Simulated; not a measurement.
# FeBr3Cs, r2SCAN +U with spin-orbit coupling: a self-consistent calculation at fixed positions

Program: an electronic-structure code (development build), plane waves with its own PAW datasets. The cell is a known structure type with other elements put in, at an estimated volume, with no exact symmetry. It was generated, and needn't be a real material.

## Input

Lengths are in Å, energies in eV and positions fractional. Keys for the starting density, mixing and convergence are left out.

```yaml
crystal:
  lattice:
    - [5.40041199, 0.0, 0.0]
    - [0.0, 5.40041199, 0.0]
    - [0.0, 0.0, 5.40041199]
  atoms:
    - { symbol: Fe, position: [0.026048635, 0.993730462, 0.999506429] }
    - { symbol: Br, position: [0.502422341, 0.023158109, 0.982172321] }
    - { symbol: Br, position: [0.980515561, 0.491355571, 0.994947847] }
    - { symbol: Br, position: [0.986711394, 0.983886676, 0.515470389] }
    - { symbol: Cs, position: [0.475879445, 0.50231016, 0.496238108] }
kpoints:
  mp_grid: { grid: [4, 4, 4], shift: [0.0, 0.0, 0.0] }
magnetization:
  noncollinear: true
  spin_orbit: true
scf:
  occupations: { method: fermi_dirac, width: 0.0971 }
hamiltonian:
  pseudopotentials: { kind: paw_fr }
  xc: r2scan
  hubbard:
    projectors: all-electron-ortho-atomic
    sites: [{ species: Fe, l: d, u_eff: 4.99 }]
basis:
  ecutwfc: 500
```

## Result

- Free energy: -18528.5241 eV per cell, -3705.7048 eV per atom (its zero depends on the PAW datasets)
- Energy extrapolated to zero smearing: -18528.5241 eV per cell
- Valence electrons: 46
- k-points at the start of the run: 36
- Spin: spinor wavefunctions, with every site's spin moment under 0.01 μB

Electrons near each atom are the smooth valence density's integral over a sphere (radii in Å: Fe 1.40, Br 1.40, Cs 1.40). The spheres may overlap, only waves up to 11 Å⁻¹ are summed, and the values aren't ionic charges.

| Atom | Electrons |
|---|---|
| Fe 1 | 14.84 |
| Br 2 | 6.13 |
| Br 3 | 6.12 |
| Br 4 | 6.12 |
| Cs 5 | 6.68 |

Eigenvalues of the Hubbard occupation matrices (spin and orbital together):

- Fe 1 3d: 0.11 0.11 0.11 0.11 1.00 1.00 1.00 1.00 1.00 1.00

Long-wave Fourier components of the smooth valence density, as the integral over the cell of the density times exp(-iG·r), in electrons:

| h k l | d, Å | Re | Im |
|---|---|---|---|
| 0 0 1 | 5.400 | 13.2 | 1.21 |
| 0 1 0 | 5.400 | 13.1 | 0.11 |
| 1 0 0 | 5.400 | 13.0 | -2.03 |
| 0 1 1 | 3.819 | 12.8 | 0.08 |
| 0 1 -1 | 3.819 | 12.7 | -1.67 |
| 1 0 1 | 3.819 | 12.5 | -0.98 |
| 1 0 -1 | 3.819 | 12.7 | -1.43 |
| 1 1 0 | 3.819 | 12.7 | -0.31 |
| 1 -1 0 | 3.819 | 12.5 | -2.73 |
| 1 1 1 | 3.118 | -0.94 | -2.68 |
| 1 1 -1 | 3.118 | -0.79 | -2.35 |
| 1 -1 1 | 3.118 | -1.02 | -3.59 |
| 1 -1 -1 | 3.118 | -1.18 | -3.28 |
| 0 0 2 | 2.700 | 19.7 | 0.38 |

A later search on this cell and these settings reached a lower state, so the state above isn't the ground state.
